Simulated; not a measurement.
# As3Sn4, PBEsol: a self-consistent calculation at fixed positions

Program: an electronic-structure code (development build), plane waves with its own PAW datasets. The cell is strained, with displaced atoms. It was generated, and needn't be a real material.

## Input

Lengths are in Å, energies in eV and positions fractional. Keys for the starting density, mixing and convergence are left out.

```yaml
crystal:
  lattice:
    - [0.685252, -4.026277, -0.024621]
    - [0.015231, 2.051904, -3.509176]
    - [12.322458, 0.004803, -0.050104]
  atoms:
    - { symbol: As, position: [0.01046, 0.002004, 0.997397] }
    - { symbol: Sn, position: [0.722705, 0.861595, 0.430266] }
    - { symbol: Sn, position: [0.264917, 0.136236, 0.576657] }
    - { symbol: Sn, position: [0.439066, 0.725417, 0.8597] }
    - { symbol: Sn, position: [0.566678, 0.295084, 0.138546] }
    - { symbol: As, position: [0.150263, 0.569152, 0.286999] }
    - { symbol: As, position: [0.864094, 0.442389, 0.707776] }
kpoints:
  mp_grid: { grid: [5, 5, 2], shift: [0.5, 0.0, 0.0] }
magnetization:
  spin_polarized: false
scf:
  occupations: { method: gaussian, width: 0.0161 }
  lower_state_search: "off"
hamiltonian:
  pseudopotentials: { kind: paw }
  xc: pbesol
basis:
  ecutwfc: 420
```

## Result

- Free energy: -38238.3596 eV per cell, -5462.6228 eV per atom (its zero depends on the PAW datasets)
- Energy extrapolated to zero smearing: -38238.3593 eV per cell
- Valence electrons: 101
- k-points at the start of the run: 26
- Spin: not polarised

Electrons near each atom are the smooth valence density's integral over a sphere (radii in Å: As 1.40, Sn 1.40). The spheres may overlap, only waves up to 11 Å⁻¹ are summed, and the values aren't ionic charges.

| Atom | Electrons |
|---|---|
| As 1 | 13.98 |
| Sn 2 | 12.21 |
| Sn 3 | 12.26 |
| Sn 4 | 12.11 |
| Sn 5 | 12.10 |
| As 6 | 13.91 |
| As 7 | 13.95 |

Long-wave Fourier components of the smooth valence density, as its integral over the cell times exp(-iG·r), in electrons:

| h k l | d, Å | Re | Im |
|---|---|---|---|
| 0 0 1 | 12.082 | 0.52 | 0.73 |
| 0 0 2 | 6.041 | 0.01 | -1.00 |
| 0 0 3 | 4.027 | 6.54 | 1.34 |
| 1 0 1 | 3.541 | -4.13 | 0.28 |
| 0 1 0 | 3.520 | -1.31 | 0.93 |
| 1 -1 0 | 3.504 | 0.59 | -0.18 |
| 1 0 0 | 3.487 | 5.43 | -1.14 |
| 0 1 1 | 3.479 | 3.58 | 0.80 |
| 1 -1 1 | 3.452 | 5.21 | -1.15 |
| 1 0 2 | 3.315 | 1.38 | -0.32 |
| 0 1 -1 | 3.288 | 2.03 | -1.32 |
| 1 -1 -1 | 3.284 | 0.25 | -1.01 |
| 0 1 2 | 3.190 | 4.25 | 1.13 |
| 1 0 -1 | 3.188 | 2.40 | -1.60 |

This state isn't known to be the ground state.
